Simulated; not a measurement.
# Pd4Se4, LDA: a self-consistent calculation at fixed positions

Program: an electronic-structure code (development build), plane waves with its own PAW datasets. The cell is a known structure type with other elements put in, at an estimated volume. It was generated, and needn't be a real material.

## Input

Lengths are in Å, energies in eV and positions fractional. Keys for the starting density, mixing and convergence are left out.

```yaml
crystal:
  lattice:
    - [7.12990216, 0.0, 0.0]
    - [0.0, 4.22925962, 0.0]
    - [0.0, 0.0, 5.51730715]
  atoms:
    - { symbol: Pd, position: [0.037, 0.25, 0.615], spin: 1, spin_axis: [0.77937, 0.30032, 0.5499] }
    - { symbol: Pd, position: [0.463, 0.75, 0.115], spin: 1, spin_axis: [0.17701, -0.91957, 0.35079] }
    - { symbol: Pd, position: [0.537, 0.25, 0.885], spin: 1, spin_axis: [0.99128, 0.10697, -0.07693] }
    - { symbol: Pd, position: [0.963, 0.75, 0.385], spin: 1, spin_axis: [-0.99025, 0.05276, 0.12892] }
    - { symbol: Se, position: [0.181, 0.25, 0.128] }
    - { symbol: Se, position: [0.319, 0.75, 0.628] }
    - { symbol: Se, position: [0.681, 0.25, 0.372] }
    - { symbol: Se, position: [0.819, 0.75, 0.872] }
kpoints:
  mp_grid: { grid: [3, 4, 3], shift: [0.5, 0.0, 0.5] }
magnetization:
  noncollinear: true
  spin_orbit: false
scf:
  occupations: { method: gaussian, width: 0.0479 }
hamiltonian:
  pseudopotentials: { kind: paw }
  xc: lda
basis:
  ecutwfc: 420
```

## Result

- Free energy: -48909.0345 eV per cell, -6113.6293 eV per atom (its zero depends on the PAW datasets)
- Energy extrapolated to zero smearing: -48909.0295 eV per cell
- Valence electrons: 136
- k-points at the start of the run: 27
- Spin: spinor wavefunctions, with every site's spin moment under 0.01 μB

Electrons near each atom are the smooth valence density's integral over a sphere (radii in Å: Pd 1.40, Se 1.40). The spheres may overlap, only waves up to 11 Å⁻¹ are summed, and the values aren't ionic charges.

| Atom | Electrons |
|---|---|
| Pd 1 | 17.14 |
| Pd 2 | 17.14 |
| Pd 3 | 17.14 |
| Pd 4 | 17.14 |
| Se 5 | 14.69 |
| Se 6 | 14.69 |
| Se 7 | 14.69 |
| Se 8 | 14.69 |

Long-wave Fourier components of the smooth valence density, as the integral over the cell of the density times exp(-iG·r), in electrons:

| h k l | d, Å | Re | Im |
|---|---|---|---|
| 1 0 1 | 4.363 | -27.0 | 0.00 |
| 1 0 -1 | 4.363 | -27.0 | 0.00 |
| 2 0 0 | 3.565 | 15.9 | 0.00 |
| 0 1 1 | 3.357 | 0.04 | 0.00 |
| 0 1 -1 | 3.357 | -0.04 | 0.00 |
| 1 1 1 | 3.037 | -19.2 | 0.00 |
| 1 1 -1 | 3.037 | -19.2 | 0.00 |
| 1 -1 1 | 3.037 | 19.2 | 0.00 |
| 1 -1 -1 | 3.037 | 19.2 | 0.00 |
| 2 0 1 | 2.994 | -9.92 | 0.00 |
| 2 0 -1 | 2.994 | 9.92 | 0.00 |
| 0 0 2 | 2.759 | 4.06 | 0.00 |
| 2 1 0 | 2.726 | -49.9 | 0.00 |
| 2 -1 0 | 2.726 | 49.9 | 0.00 |

This state isn't known to be the ground state.
